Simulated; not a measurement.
# Bi2Te2P, PBE0: a self-consistent calculation at fixed positions

Program: an electronic-structure code (development build), plane waves with its own PAW datasets. The cell is a crystal's, with a point defect. It was generated, and needn't be a real material.

## Input

Lengths are in Å, energies in eV and positions fractional. Keys for the starting density, mixing and convergence are left out.

```yaml
crystal:
  lattice:
    - [4.306185, -0.031227, 0.032087]
    - [-2.180136, 3.795699, -0.034417]
    - [-2.089851, 1.227865, 9.612442]
  atoms:
    - { symbol: Bi, position: [0.156171, 0.779657, 0.575392] }
    - { symbol: Bi, position: [0.58061, 0.327026, 0.776978] }
    - { symbol: Te, position: [0.398341, 0.644506, 0.178346] }
    - { symbol: P, position: [0.838289, 0.247053, 0.402721] }
    - { symbol: Te, position: [0.037497, 0.072785, 0.979291] }
kpoints:
  mp_grid: { grid: [3, 3, 1], shift: [0, 0, 0] }
magnetization:
  spin_polarized: false
scf:
  occupations: { method: gaussian, width: 0.1906 }
hamiltonian:
  pseudopotentials: { kind: paw }
  xc: pbe0
basis:
  ecutwfc: 420
```

## Result

The hybrid ran on the mesh above. Its free energy and density were then corrected to a 5×5×2 mesh, by adding the change that a PBE run showed between the two meshes.

- Free energy: -39515.4910 eV per cell, -7903.0982 eV per atom (its zero depends on the PAW datasets)
- Valence electrons: 67
- k-points at the start of the run: 5
- Spin: not polarised

Electrons near each atom are the smooth valence density's integral over a sphere (radii in Å: Bi 1.40, Te 1.40, P 1.39). The spheres may overlap, only waves up to 11 Å⁻¹ are summed, and the values aren't ionic charges.

| Atom | Electrons |
|---|---|
| Bi 1 | 12.75 |
| Bi 2 | 12.83 |
| Te 3 | 13.87 |
| P 4 | 3.99 |
| Te 5 | 13.97 |

Long-wave Fourier components of the smooth valence density, as its integral over the cell times exp(-iG·r), in electrons:

| h k l | d, Å | Re | Im |
|---|---|---|---|
| 0 0 1 | 9.633 | 7.67 | 5.84 |
| 0 0 2 | 4.817 | 1.38 | -8.89 |
| 0 1 0 | 3.752 | 0.46 | 2.23 |
| 1 -1 -1 | 3.724 | -4.36 | 11.4 |
| 1 0 0 | 3.692 | 0.08 | -10.2 |
| 1 -1 0 | 3.659 | 1.87 | -1.56 |
| 0 1 1 | 3.648 | 15.3 | -4.93 |
| 1 0 -1 | 3.594 | 4.81 | -1.96 |
| 0 1 -1 | 3.362 | -6.18 | -11.7 |
| 1 0 1 | 3.317 | -5.22 | 3.42 |
| 1 -1 -2 | 3.314 | 1.15 | -4.77 |
| 0 0 3 | 3.211 | -5.37 | 4.99 |
| 1 -1 1 | 3.180 | 36.1 | 8.37 |
| 0 1 2 | 3.150 | 34.6 | 6.52 |

This state isn't known to be the ground state.
